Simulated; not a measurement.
# Pd4Fe2Cs4, PBE: a self-consistent calculation at fixed positions

Program: an electronic-structure code (development build), plane waves with its own PAW datasets. The cell is a known structure type with other elements put in, at an estimated volume. It was generated, and needn't be a real material.

## Input

Lengths are in Å, energies in eV and positions fractional. Keys for the starting density, mixing and convergence are left out.

```yaml
crystal:
  lattice:
    - [8.173711, 0.0, 0.0]
    - [0.0, 8.173711, 0.0]
    - [0.0, 0.0, 4.043834]
  atoms:
    - { symbol: Pd, position: [0.3767, 0.8767, 0.0] }
    - { symbol: Pd, position: [0.1233, 0.3767, 0.0] }
    - { symbol: Pd, position: [0.6233, 0.1233, 0.0] }
    - { symbol: Pd, position: [0.8767, 0.6233, 0.0] }
    - { symbol: Fe, position: [0.0, 0.0, 0.0] }
    - { symbol: Fe, position: [0.5, 0.5, 0.0] }
    - { symbol: Cs, position: [0.1778, 0.6778, 0.5] }
    - { symbol: Cs, position: [0.3222, 0.1778, 0.5] }
    - { symbol: Cs, position: [0.8222, 0.3222, 0.5] }
    - { symbol: Cs, position: [0.6778, 0.8222, 0.5] }
kpoints:
  mp_grid: { grid: [3, 3, 5], shift: [0.0, 0.0, 0.0] }
magnetization:
  spin_polarized: false
scf:
  occupations: { method: fermi_dirac }
  lower_state_search: "off"
hamiltonian:
  pseudopotentials: { kind: paw }
  xc: pbe
basis:
  ecutwfc: 420
```

## Result

- Free energy: -59522.9743 eV per cell, -5952.2974 eV per atom (its zero depends on the PAW datasets)
- Energy extrapolated to zero smearing: -59522.5042 eV per cell
- Valence electrons: 140
- k-points at the start of the run: 9
- Spin: not polarised

Electrons near each atom are the smooth valence density's integral over a sphere (radii in Å: Pd 1.40, Fe 1.40, Cs 1.40). The spheres may overlap, only waves up to 11 Å⁻¹ are summed, and the values aren't ionic charges.

| Atom | Electrons |
|---|---|
| Pd 1 | 17.16 |
| Pd 2 | 17.16 |
| Pd 3 | 17.16 |
| Pd 4 | 17.16 |
| Fe 5 | 14.96 |
| Fe 6 | 14.96 |
| Cs 7 | 6.73 |
| Cs 8 | 6.73 |
| Cs 9 | 6.73 |
| Cs 10 | 6.73 |

Long-wave Fourier components of the smooth valence density, as its integral over the cell times exp(-iG·r), in electrons:

| h k l | d, Å | Re | Im |
|---|---|---|---|
| 1 1 0 | 5.780 | -8.63 | 0.00 |
| 1 -1 0 | 5.780 | -8.63 | 0.00 |
| 0 2 0 | 4.087 | 15.7 | 0.00 |
| 2 0 0 | 4.087 | 15.7 | 0.00 |
| 0 0 1 | 4.044 | 63.7 | 0.00 |
| 1 2 0 | 3.655 | 25.7 | 0.00 |
| 1 -2 0 | 3.655 | -25.7 | 0.00 |
| 2 1 0 | 3.655 | -25.7 | 0.00 |
| 2 -1 0 | 3.655 | 25.7 | 0.00 |
| 1 1 1 | 3.313 | 1.13 | 0.00 |
| 1 1 -1 | 3.313 | 1.13 | 0.00 |
| 1 -1 1 | 3.313 | 1.13 | 0.00 |
| 1 -1 -1 | 3.313 | 1.13 | 0.00 |
| 2 2 0 | 2.890 | 26.4 | 0.00 |

This state isn't known to be the ground state.
